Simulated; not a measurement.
# BaHSiRu, a composed functional: a self-consistent calculation at fixed positions

Program: an electronic-structure code (development build), plane waves with its own PAW datasets. The cell is a known structure type with other elements put in, then strained and with its atoms displaced. It was generated, and needn't be a real material.

## Input

Lengths are in Å, energies in eV and positions fractional. Keys for the starting density, mixing and convergence are left out.

```yaml
crystal:
  lattice:
    - [4.235831, 0.046282, -0.008608]
    - [-2.077834, 3.705034, -0.01739]
    - [-0.010547, -0.030693, 5.16455]
  atoms:
    - { symbol: Ba, position: [0.003234, 0.008476, 0.990628] }
    - { symbol: H, position: [0.67148, 0.338287, 0.872065] }
    - { symbol: Si, position: [0.330575, 0.661036, 0.451595] }
    - { symbol: Ru, position: [0.653846, 0.32504, 0.546374] }
kpoints:
  mp_grid: { grid: [5, 5, 4], shift: [0.0, 0.5, 0.0] }
magnetization:
  spin_polarized: false
scf:
  occupations: { method: fermi_dirac }
  lower_state_search: "off"
hamiltonian:
  pseudopotentials: { kind: paw }
  xc: { exchange: { pbe: 0.75, slater: 0.25 }, correlation: vwn5 }
basis:
  ecutwfc: 420
```

## Result

- Free energy: -12498.8727 eV per cell, -3124.7182 eV per atom (its zero depends on the PAW datasets)
- Energy extrapolated to zero smearing: -12498.8328 eV per cell
- Valence electrons: 31
- k-points at the start of the run: 51
- Spin: not polarised

Electrons near each atom are the smooth valence density's integral over a sphere (radii in Å: Ba 1.40, H 0.66, Si 1.40, Ru 1.40). The spheres may overlap, only waves up to 11 Å⁻¹ are summed, and the values aren't ionic charges.

| Atom | Electrons |
|---|---|
| Ba 1 | 7.42 |
| H 2 | 0.73 |
| Si 3 | 3.33 |
| Ru 4 | 15.20 |

Long-wave Fourier components of the smooth valence density, as its integral over the cell times exp(-iG·r), in electrons:

| h k l | d, Å | Re | Im |
|---|---|---|---|
| 0 0 1 | 5.164 | -8.16 | 4.10 |
| 0 1 0 | 3.727 | -1.77 | -9.70 |
| 1 0 0 | 3.717 | -2.95 | 8.52 |
| 1 -1 0 | 3.649 | -1.90 | -9.03 |
| 0 1 -1 | 3.039 | 4.80 | 7.98 |
| 1 0 -1 | 3.030 | 12.2 | -4.85 |
| 0 1 1 | 3.006 | 11.2 | 5.57 |
| 1 0 1 | 3.004 | 5.93 | -7.80 |
| 1 -1 1 | 2.983 | 11.2 | 5.63 |
| 1 -1 -1 | 2.977 | 4.81 | 8.08 |
| 0 0 2 | 2.582 | 9.75 | -3.25 |
| 1 1 0 | 2.164 | 8.52 | 0.73 |
| 0 1 -2 | 2.134 | 1.63 | -6.20 |
| 1 0 -2 | 2.130 | -4.26 | 2.37 |

This state isn't known to be the ground state.
